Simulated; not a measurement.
# Cu2Sc2O4, r2SCAN +U: a self-consistent calculation at fixed positions

Program: an electronic-structure code (development build), plane waves with its own PAW datasets. The cell matches entry 4000157 of the Crystallography Open Database, at 1.025 times its volume per atom.

## Input

Lengths are in Å, energies in eV and positions fractional. Keys for the starting density, mixing and convergence are left out.

```yaml
crystal:
  lattice:
    - [3.24284422, 0.0, 0.0]
    - [-1.62142211, 2.80838799, 0.0]
    - [0.0, 0.0, 11.50315883]
  atoms:
    - { symbol: Cu, position: [0.3333, 0.6667, 0.25] }
    - { symbol: Cu, position: [0.6666, 0.3333, 0.75] }
    - { symbol: Sc, position: [0.0, 0.0, 0.0] }
    - { symbol: Sc, position: [0.0, 0.0, 0.5] }
    - { symbol: O, position: [0.3333, 0.6667, 0.08941] }
    - { symbol: O, position: [0.6666, 0.3333, 0.58941] }
    - { symbol: O, position: [0.3333, 0.6667, 0.41059] }
    - { symbol: O, position: [0.6667, 0.3334, 0.91059] }
kpoints:
  mp_grid: { grid: [6, 6, 2], shift: [0.0, 0.0, 0.5] }
magnetization:
  spin_polarized: false
scf:
  occupations: { method: fermi_dirac, width: 0.0104 }
hamiltonian:
  pseudopotentials: { kind: paw }
  xc: r2scan
  hubbard: { projectors: atomic, sites: [{ species: Cu, l: d, u_eff: 5.52 }] }
basis:
  ecutwfc: 500
```

## Result

- Free energy: -19827.2919 eV per cell, -2478.4115 eV per atom (its zero depends on the PAW datasets)
- Energy extrapolated to zero smearing: -19827.2919 eV per cell
- Valence electrons: 84
- k-points at the start of the run: 36
- Spin: not polarised

Electrons near each atom are the smooth valence density's integral over a sphere (radii in Å: Cu 1.40, Sc 1.40, O 0.95). The spheres may overlap, only waves up to 11 Å⁻¹ are summed, and the values aren't ionic charges.

| Atom | Electrons |
|---|---|
| Cu 1 | 18.94 |
| Cu 2 | 18.94 |
| Sc 3 | 9.84 |
| Sc 4 | 9.84 |
| O 5 | 5.79 |
| O 6 | 5.79 |
| O 7 | 5.79 |
| O 8 | 5.79 |

Eigenvalues of the Hubbard occupation matrices (for one spin):

- Cu 1 3d: 0.93 1.00 1.00 1.00 1.00
- Cu 2 3d: 0.93 1.00 1.00 1.00 1.00

Long-wave Fourier components of the smooth valence density, as its integral over the cell times exp(-iG·r), in electrons:

| h k l | d, Å | Re | Im |
|---|---|---|---|
| 0 0 2 | 5.752 | -7.13 | 0.00 |
| 0 0 4 | 2.876 | 29.9 | 0.00 |
| 0 1 0 | 2.808 | -11.0 | 0.00 |
| 1 0 0 | 2.808 | -11.0 | -0.01 |
| 1 -1 0 | 2.808 | -11.0 | -0.01 |
| 0 1 1 | 2.728 | 32.0 | 0.00 |
| 0 1 -1 | 2.728 | -32.0 | 0.00 |
| 1 0 1 | 2.728 | -31.9 | -0.01 |
| 1 0 -1 | 2.728 | 32.0 | 0.01 |
| 1 -1 1 | 2.728 | 31.9 | 0.01 |
| 1 -1 -1 | 2.728 | -31.9 | -0.01 |
| 0 1 2 | 2.524 | 20.6 | 0.00 |
| 0 1 -2 | 2.524 | 20.6 | 0.00 |
| 1 0 2 | 2.524 | 20.6 | 0.01 |

This state isn't known to be the ground state.
